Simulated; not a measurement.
# TlS2Cr, LDA with spin-orbit coupling: a self-consistent calculation at fixed positions

Program: an electronic-structure code (development build), plane waves with its own PAW datasets. The cell is strained, with displaced atoms. It was generated, and needn't be a real material.

## Input

Lengths are in Å, energies in eV and positions fractional. Keys for the starting density, mixing and convergence are left out.

```yaml
crystal:
  lattice:
    - [3.484706, -0.010942, -0.007639]
    - [-1.751829, 3.052524, 0.007793]
    - [-1.761288, 1.030627, 7.261617]
  atoms:
    - { symbol: Tl, position: [0.120962, 0.83263, 0.496006] }
    - { symbol: S, position: [0.380217, 0.540229, 0.18052] }
    - { symbol: Cr, position: [0.975377, 0.950504, 0.010157] }
    - { symbol: S, position: [0.64055, 0.334043, 0.847096] }
kpoints:
  mp_grid: { grid: [6, 6, 3], shift: [0.5, 0.0, 0.5] }
magnetization:
  noncollinear: true
  spin_orbit: true
scf:
  occupations: { method: gaussian, width: 0.1911 }
hamiltonian:
  pseudopotentials: { kind: paw_fr }
  xc: lda
basis:
  ecutwfc: 420
```

## Result

- Free energy: -16244.2228 eV per cell, -4061.0557 eV per atom (its zero depends on the PAW datasets)
- Energy extrapolated to zero smearing: -16244.1738 eV per cell
- Valence electrons: 39
- k-points at the start of the run: 54
- Spin: spinor wavefunctions, with every site's spin moment under 0.01 μB

Electrons near each atom are the smooth valence density's integral over a sphere (radii in Å: Tl 1.40, S 1.32, Cr 1.40). The spheres may overlap, only waves up to 11 Å⁻¹ are summed, and the values aren't ionic charges.

| Atom | Electrons |
|---|---|
| Tl 1 | 11.23 |
| S 2 | 5.40 |
| Cr 3 | 13.75 |
| S 4 | 5.41 |

Long-wave Fourier components of the smooth valence density, as its integral over the cell times exp(-iG·r), in electrons:

| h k l | d, Å | Re | Im |
|---|---|---|---|
| 0 0 1 | 7.256 | 6.63 | -1.55 |
| 0 0 2 | 3.628 | 15.2 | -0.34 |
| 0 1 0 | 3.017 | 8.52 | 7.27 |
| 1 -1 -1 | 3.006 | 7.23 | 7.39 |
| 1 0 0 | 2.987 | 10.7 | -3.03 |
| 0 1 1 | 2.936 | 6.37 | -3.49 |
| 1 -1 0 | 2.918 | 7.95 | -8.13 |
| 1 0 -1 | 2.909 | 5.70 | 6.76 |
| 0 1 -1 | 2.656 | 1.56 | -3.77 |
| 1 -1 -2 | 2.655 | 3.27 | -4.87 |
| 1 0 1 | 2.636 | 0.24 | 5.40 |
| 0 1 2 | 2.499 | 13.7 | 7.10 |
| 1 -1 1 | 2.483 | 11.7 | 1.96 |
| 1 0 -2 | 2.483 | 14.9 | -1.31 |

A later search on this cell and these settings reached a lower state, so the state above isn't the ground state.
